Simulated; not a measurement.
# ScOs, PBE with spin-orbit coupling: a self-consistent calculation at fixed positions

Program: an electronic-structure code (development build), plane waves with its own PAW datasets. The cell is a known structure type with other elements put in, then strained and with its atoms displaced. It was generated, and needn't be a real material.

## Input

Lengths are in Å, energies in eV and positions fractional. Keys for the starting density, mixing and convergence are left out.

```yaml
crystal:
  lattice:
    - [3.170217, 0.006885, 0.073369]
    - [0.006885, 3.169805, 0.052798]
    - [0.073369, 0.052798, 3.406621]
  atoms:
    - { symbol: Sc, position: [0.503694, 0.503453, 0.48381] }
    - { symbol: Os, position: [0.990069, 0.003784, 0.006262] }
kpoints:
  mp_grid: { grid: [6, 6, 5], shift: [0.5, 0.5, 0.5] }
magnetization:
  noncollinear: true
  spin_orbit: true
scf:
  occupations: { method: fermi_dirac }
hamiltonian:
  pseudopotentials: { kind: paw_fr }
  xc: pbe
basis:
  ecutwfc: 420
```

## Result

- Free energy: -13550.1717 eV per cell, -6775.0859 eV per atom (its zero depends on the PAW datasets)
- Energy extrapolated to zero smearing: -13550.1297 eV per cell
- Valence electrons: 27
- k-points at the start of the run: 90
- Spin: spinor wavefunctions, with every site's spin moment under 0.01 μB

Electrons near each atom are the smooth valence density's integral over a sphere (radii in Å: Sc 1.40, Os 1.40). The spheres may overlap, only waves up to 11 Å⁻¹ are summed, and the values aren't ionic charges.

| Atom | Electrons |
|---|---|
| Sc 1 | 9.91 |
| Os 2 | 14.77 |

Long-wave Fourier components of the smooth valence density, as its integral over the cell times exp(-iG·r), in electrons:

| h k l | d, Å | Re | Im |
|---|---|---|---|
| 0 0 1 | 3.403 | 3.24 | -1.14 |
| 0 1 0 | 3.169 | 2.91 | -0.08 |
| 1 0 0 | 3.168 | 2.89 | 0.76 |
| 1 0 1 | 2.372 | 11.8 | 0.55 |
| 0 1 1 | 2.357 | 11.7 | -0.03 |
| 0 1 -1 | 2.283 | 11.1 | -0.49 |
| 1 0 -1 | 2.269 | 11.0 | 0.05 |
| 1 1 0 | 2.244 | 10.9 | 0.03 |
| 1 -1 0 | 2.237 | 10.8 | 0.53 |
| 1 1 1 | 1.922 | 0.85 | -0.22 |
| 1 -1 1 | 1.877 | 0.77 | -0.16 |
| 1 -1 -1 | 1.861 | 0.71 | 0.92 |
| 1 1 -1 | 1.828 | 0.68 | 0.84 |
| 0 0 2 | 1.701 | 6.56 | 0.35 |

This state isn't known to be the ground state.
